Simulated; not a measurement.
# Ag4Sc, r2SCAN: a self-consistent calculation at fixed positions

Program: an electronic-structure code (development build), plane waves with its own PAW datasets. The cell matches entry 2105374 of the Crystallography Open Database, at 1.005 times its volume per atom.

## Input

Lengths are in Å, energies in eV and positions fractional. Keys for the starting density, mixing and convergence are left out.

```yaml
crystal:
  lattice:
    - [0.0, 0.0, 4.075919]
    - [3.292913, -3.292913, 2.037959]
    - [3.292913, 3.292913, -2.037959]
  atoms:
    - { symbol: Ag, position: [0.4, 0.8, 0.6] }
    - { symbol: Ag, position: [0.2, 0.4, 0.8] }
    - { symbol: Ag, position: [0.6, 0.2, 0.4] }
    - { symbol: Ag, position: [0.8, 0.6, 0.2] }
    - { symbol: Sc, position: [0.0, 0.0, 0.0] }
kpoints:
  mp_grid: { grid: [5, 4, 4], shift: [0.0, 0.5, 0.5] }
magnetization:
  spin_polarized: false
scf:
  occupations: { method: gaussian, width: 0.0886 }
  lower_state_search: "off"
hamiltonian:
  pseudopotentials: { kind: paw }
  xc: r2scan
basis:
  ecutwfc: 500
```

## Result

- Free energy: -32557.3094 eV per cell, -6511.4619 eV per atom (its zero depends on the PAW datasets)
- Energy extrapolated to zero smearing: -32557.3039 eV per cell
- Valence electrons: 87
- k-points at the start of the run: 40
- Spin: not polarised

Electrons near each atom are the smooth valence density's integral over a sphere (radii in Å: Ag 1.40, Sc 1.40). The spheres may overlap, only waves up to 11 Å⁻¹ are summed, and the values aren't ionic charges.

| Atom | Electrons |
|---|---|
| Ag 1 | 18.17 |
| Ag 2 | 18.17 |
| Ag 3 | 18.17 |
| Ag 4 | 18.17 |
| Sc 5 | 9.47 |

Long-wave Fourier components of the smooth valence density, as its integral over the cell times exp(-iG·r), in electrons:

| h k l | d, Å | Re | Im |
|---|---|---|---|
| 0 0 1 | 4.657 | -7.47 | 0.00 |
| 0 1 0 | 4.657 | -7.48 | 0.00 |
| 1 0 0 | 3.466 | -6.94 | 0.00 |
| 1 0 -1 | 3.466 | -6.93 | 0.00 |
| 1 1 0 | 3.466 | -6.93 | 0.00 |
| 1 1 -1 | 3.466 | -6.93 | 0.00 |
| 0 1 -1 | 3.293 | -6.78 | 0.00 |
| 0 1 1 | 3.293 | -6.77 | 0.00 |
| 1 0 1 | 2.387 | 46.2 | 0.00 |
| 1 0 -2 | 2.387 | -5.26 | 0.00 |
| 1 1 -2 | 2.387 | 46.2 | 0.00 |
| 1 -1 0 | 2.387 | -5.27 | 0.00 |
| 1 1 1 | 2.387 | -5.26 | 0.00 |
| 1 2 0 | 2.387 | 46.2 | 0.00 |

This state isn't known to be the ground state.
